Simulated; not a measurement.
# LaF3Dy, r2SCAN: a self-consistent calculation at fixed positions

Program: an electronic-structure code (development build), plane waves with its own PAW datasets. The cell is a known structure type with other elements put in, at an estimated volume. It was generated, and needn't be a real material.

## Input

Lengths are in Å, energies in eV and positions fractional. Keys for the starting density, mixing and convergence are left out.

```yaml
crystal:
  lattice:
    - [4.218275, 0.0, 0.0]
    - [0.0, 4.218275, 0.0]
    - [0.0, 0.0, 4.218275]
  atoms:
    - { symbol: La, position: [0.5, 0.5, 0.5] }
    - { symbol: F, position: [0.5, 0.0, 0.0] }
    - { symbol: F, position: [0.0, 0.5, 0.0] }
    - { symbol: F, position: [0.0, 0.0, 0.5] }
    - { symbol: Dy, position: [0.0, 0.0, 0.0] }
kpoints:
  mp_grid: { grid: [4, 4, 4], shift: [0.5, 0.5, 0.5] }
magnetization:
  spin_polarized: false
scf:
  occupations: { method: fermi_dirac }
  lower_state_search: standard
hamiltonian:
  pseudopotentials: { kind: paw }
  xc: r2scan
basis:
  ecutwfc: 500
```

## Result

- Free energy: -19311.5863 eV per cell, -3862.3173 eV per atom (its zero depends on the PAW datasets)
- Energy extrapolated to zero smearing: -19311.3848 eV per cell
- Valence electrons: 52
- k-points at the start of the run: 32 (the crystal's symmetry wasn't imposed)
- Spin: not polarised

Electrons near each atom are the smooth valence density's integral over a sphere (radii in Å: La 1.40, F 0.96, Dy 1.40). The spheres may overlap, only waves up to 11 Å⁻¹ are summed, and the values aren't ionic charges.

| Atom | Electrons |
|---|---|
| La 1 | 8.34 |
| F 2 | 6.82 |
| F 3 | 6.82 |
| F 4 | 6.82 |
| Dy 5 | 18.55 |

Long-wave Fourier components of the smooth valence density, as its integral over the cell times exp(-iG·r), in electrons:

| h k l | d, Å | Re | Im |
|---|---|---|---|
| 0 0 1 | 4.218 | 15.3 | 0.00 |
| 0 1 0 | 4.218 | 15.3 | 0.00 |
| 1 0 0 | 4.218 | 15.3 | 0.00 |
| 0 1 1 | 2.983 | 11.3 | 0.00 |
| 0 1 -1 | 2.983 | 11.2 | 0.00 |
| 1 0 1 | 2.983 | 11.3 | 0.00 |
| 1 0 -1 | 2.983 | 11.2 | 0.00 |
| 1 1 0 | 2.983 | 11.3 | 0.00 |
| 1 -1 0 | 2.983 | 11.2 | 0.00 |
| 1 1 1 | 2.435 | -6.06 | 0.00 |
| 1 1 -1 | 2.435 | -6.08 | 0.00 |
| 1 -1 1 | 2.435 | -6.08 | 0.00 |
| 1 -1 -1 | 2.435 | -6.08 | 0.00 |
| 0 0 2 | 2.109 | 24.1 | 0.00 |

This state isn't known to be the ground state.
